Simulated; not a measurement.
# SnLuAu, a composed functional: a self-consistent calculation at fixed positions

Program: an electronic-structure code (development build), plane waves with its own PAW datasets. The cell matches entry 1510228 of the Crystallography Open Database, at 1.006 times its volume per atom.

## Input

Lengths are in Å, energies in eV and positions fractional. Keys for the starting density, mixing and convergence are left out.

```yaml
crystal:
  lattice:
    - [0.0, 3.288585, 3.288585]
    - [3.288585, 0.0, 3.288585]
    - [3.288585, 3.288585, 0.0]
  atoms:
    - { symbol: Sn, position: [0.0, 0.0, 0.0] }
    - { symbol: Lu, position: [0.5, 0.5, 0.5] }
    - { symbol: Au, position: [0.25, 0.25, 0.25] }
kpoints:
  mp_grid: { grid: [5, 5, 5], shift: [0.0, 0.0, 0.0] }
magnetization:
  spin_polarized: false
scf:
  occupations: { method: fermi_dirac }
  lower_state_search: "off"
hamiltonian:
  pseudopotentials: { kind: paw }
  xc: { exchange: r2scan, correlation: pbesol }
basis:
  ecutwfc: 500
```

## Result

- Free energy: -33983.1812 eV per cell, -11327.7271 eV per atom (its zero depends on the PAW datasets)
- Energy extrapolated to zero smearing: -33983.1762 eV per cell
- Valence electrons: 58
- k-points at the start of the run: 10
- Spin: not polarised

Electrons near each atom are the smooth valence density's integral over a sphere (radii in Å: Sn 1.40, Lu 1.40, Au 1.40). The spheres may overlap, only waves up to 11 Å⁻¹ are summed, and the values aren't ionic charges.

| Atom | Electrons |
|---|---|
| Sn 1 | 12.34 |
| Lu 2 | 22.88 |
| Au 3 | 18.10 |

Long-wave Fourier components of the smooth valence density, as its integral over the cell times exp(-iG·r), in electrons:

| h k l | d, Å | Re | Im |
|---|---|---|---|
| 0 0 1 | 3.797 | -9.54 | -14.0 |
| 0 1 0 | 3.797 | -9.54 | -14.0 |
| 1 0 0 | 3.797 | -9.54 | -14.0 |
| 1 1 1 | 3.797 | -9.54 | 14.0 |
| 0 1 1 | 3.289 | 14.2 | 0.00 |
| 1 0 1 | 3.289 | 14.2 | 0.00 |
| 1 1 0 | 3.289 | 14.2 | 0.00 |
| 0 1 -1 | 2.325 | 29.5 | 0.00 |
| 1 0 -1 | 2.325 | 29.5 | 0.00 |
| 1 1 2 | 2.325 | 29.5 | 0.00 |
| 1 -1 0 | 2.325 | 29.5 | 0.00 |
| 1 2 1 | 2.325 | 29.5 | 0.00 |
| 2 1 1 | 2.325 | 29.5 | 0.00 |
| 0 1 2 | 1.983 | -7.34 | 6.80 |

This state isn't known to be the ground state.
